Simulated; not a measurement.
# Zn2Co4O8, r2SCAN: a self-consistent calculation at fixed positions

Program: an electronic-structure code (development build), plane waves with its own PAW datasets. The cell is a known structure type with other elements put in, at an estimated volume. It was generated, and needn't be a real material.

## Input

Lengths are in Å, energies in eV and positions fractional. Keys for the starting density, mixing and convergence are left out.

```yaml
crystal:
  lattice:
    - [0.0, 4.12561696, 4.12561696]
    - [4.12561696, 0.0, 4.12561696]
    - [4.12561696, 4.12561696, 0.0]
  atoms:
    - { symbol: Zn, position: [0.0, 0.0, 0.0] }
    - { symbol: Zn, position: [0.25, 0.25, 0.25] }
    - { symbol: Co, position: [0.625, 0.625, 0.625] }
    - { symbol: Co, position: [0.125, 0.625, 0.625] }
    - { symbol: Co, position: [0.625, 0.625, 0.125] }
    - { symbol: Co, position: [0.625, 0.125, 0.625] }
    - { symbol: O, position: [0.385, 0.385, 0.385] }
    - { symbol: O, position: [0.405, 0.865, 0.865] }
    - { symbol: O, position: [0.385, 0.385, 0.845] }
    - { symbol: O, position: [0.865, 0.405, 0.865] }
    - { symbol: O, position: [0.845, 0.385, 0.385] }
    - { symbol: O, position: [0.865, 0.865, 0.865] }
    - { symbol: O, position: [0.385, 0.845, 0.385] }
    - { symbol: O, position: [0.865, 0.865, 0.405] }
kpoints:
  mp_grid: { grid: [4, 4, 4], shift: [0.0, 0.0, 0.0] }
magnetization:
  spin_polarized: false
scf:
  occupations: { method: fermi_dirac }
  lower_state_search: "off"
hamiltonian:
  pseudopotentials: { kind: paw }
  xc: r2scan
basis:
  ecutwfc: 500
```

## Result

- Free energy: -31725.4357 eV per cell, -2266.1026 eV per atom (its zero depends on the PAW datasets)
- Energy extrapolated to zero smearing: -31725.4354 eV per cell
- Valence electrons: 140
- k-points at the start of the run: 8
- Spin: not polarised

Electrons near each atom are the smooth valence density's integral over a sphere (radii in Å: Zn 1.40, Co 1.39, O 0.95). The spheres may overlap, only waves up to 11 Å⁻¹ are summed, and the values aren't ionic charges.

| Atom | Electrons |
|---|---|
| Zn 1 | 11.96 |
| Zn 2 | 11.96 |
| Co 3 | 17.24 |
| Co 4 | 17.24 |
| Co 5 | 17.24 |
| Co 6 | 17.24 |
| O 7 | 5.70 |
| O 8 | 5.70 |
| O 9 | 5.70 |
| O 10 | 5.70 |
| O 11 | 5.70 |
| O 12 | 5.70 |
| O 13 | 5.70 |
| O 14 | 5.70 |

Long-wave Fourier components of the smooth valence density, as its integral over the cell times exp(-iG·r), in electrons:

| h k l | d, Å | Re | Im |
|---|---|---|---|
| 0 0 1 | 4.764 | -13.6 | 13.6 |
| 0 1 0 | 4.764 | -13.6 | 13.6 |
| 1 0 0 | 4.764 | -13.6 | 13.6 |
| 1 1 1 | 4.764 | -13.6 | -13.6 |
| 1 2 1 | 2.917 | 17.1 | 0.00 |
| 2 1 1 | 2.917 | 17.1 | 0.00 |
| 0 1 -1 | 2.917 | 17.1 | 0.00 |
| 1 0 -1 | 2.917 | 17.1 | 0.00 |
| 1 1 2 | 2.917 | 17.1 | 0.00 |
| 1 -1 0 | 2.917 | 17.1 | 0.00 |
| 0 1 2 | 2.488 | 22.8 | 22.8 |
| 0 2 1 | 2.488 | 22.8 | 22.8 |
| 1 0 2 | 2.488 | 22.8 | 22.8 |
| 1 1 -1 | 2.488 | 22.8 | -22.8 |

This state isn't known to be the ground state.
